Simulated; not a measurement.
# Si2SrPd2, a composed functional: a self-consistent calculation at fixed positions

Program: an electronic-structure code (development build), plane waves with its own PAW datasets. The cell matches entry 1538944 of the Crystallography Open Database, at 0.983 times its volume per atom.

## Input

Lengths are in Å, energies in eV and positions fractional. Keys for the starting density, mixing and convergence are left out.

```yaml
crystal:
  lattice:
    - [0.0, 4.284649, 0.0]
    - [4.284649, 0.0, 0.0]
    - [2.142324, 2.142324, -4.908955]
  atoms:
    - { symbol: Si, position: [0.375, 0.375, 0.25] }
    - { symbol: Si, position: [0.625, 0.625, 0.75] }
    - { symbol: Sr, position: [0.0, 0.0, 0.0] }
    - { symbol: Pd, position: [0.75, 0.25, 0.5], spin: 1.0 }
    - { symbol: Pd, position: [0.25, 0.75, 0.5], spin: 1.0 }
kpoints:
  mp_grid: { grid: [3, 3, 2], shift: [0, 0, 0] }
magnetization:
  spin_polarized: true
scf:
  occupations: { method: fermi_dirac }
hamiltonian:
  pseudopotentials: { kind: paw }
  xc:
    exchange: pbe
    correlation: pbe
    exx: { coeff: 0.362, omega: 0.282 }
basis:
  ecutwfc: 420
```

## Result

The hybrid ran on the mesh above. Its free energy and density were then corrected to a 5×5×4 mesh, by adding the change that a PBE run showed between the two meshes.

- Free energy: -18777.8030 eV per cell, -3755.5606 eV per atom (its zero depends on the PAW datasets)
- Valence electrons: 54
- k-points at the start of the run: 8
- Spin: collinear, with every site's spin moment under 0.01 μB

Electrons near each atom are the smooth valence density's integral over a sphere (radii in Å: Si 1.40, Sr 1.40, Pd 1.40). The spheres may overlap, only waves up to 11 Å⁻¹ are summed, and the values aren't ionic charges.

| Atom | Electrons |
|---|---|
| Si 1 | 3.53 |
| Si 2 | 3.53 |
| Sr 3 | 8.10 |
| Pd 4 | 17.57 |
| Pd 5 | 17.57 |

Long-wave Fourier components of the smooth valence density, as its integral over the cell times exp(-iG·r), in electrons:

| h k l | d, Å | Re | Im |
|---|---|---|---|
| 0 0 1 | 4.909 | -23.2 | 0.00 |
| 0 1 0 | 3.927 | 3.39 | 0.00 |
| 0 1 1 | 3.927 | 3.40 | 0.00 |
| 1 0 0 | 3.927 | 3.39 | 0.00 |
| 1 0 1 | 3.927 | 3.40 | 0.00 |
| 1 1 1 | 3.030 | -16.8 | 0.00 |
| 1 -1 0 | 3.030 | -16.8 | 0.00 |
| 0 1 2 | 2.601 | 4.64 | 0.00 |
| 0 1 -1 | 2.601 | 4.63 | 0.00 |
| 1 0 2 | 2.601 | 4.64 | 0.00 |
| 1 0 -1 | 2.601 | 4.63 | 0.00 |
| 1 1 0 | 2.578 | 24.1 | 0.00 |
| 1 1 2 | 2.578 | 24.1 | 0.00 |
| 1 -1 1 | 2.578 | 24.1 | 0.00 |

This state isn't known to be the ground state.
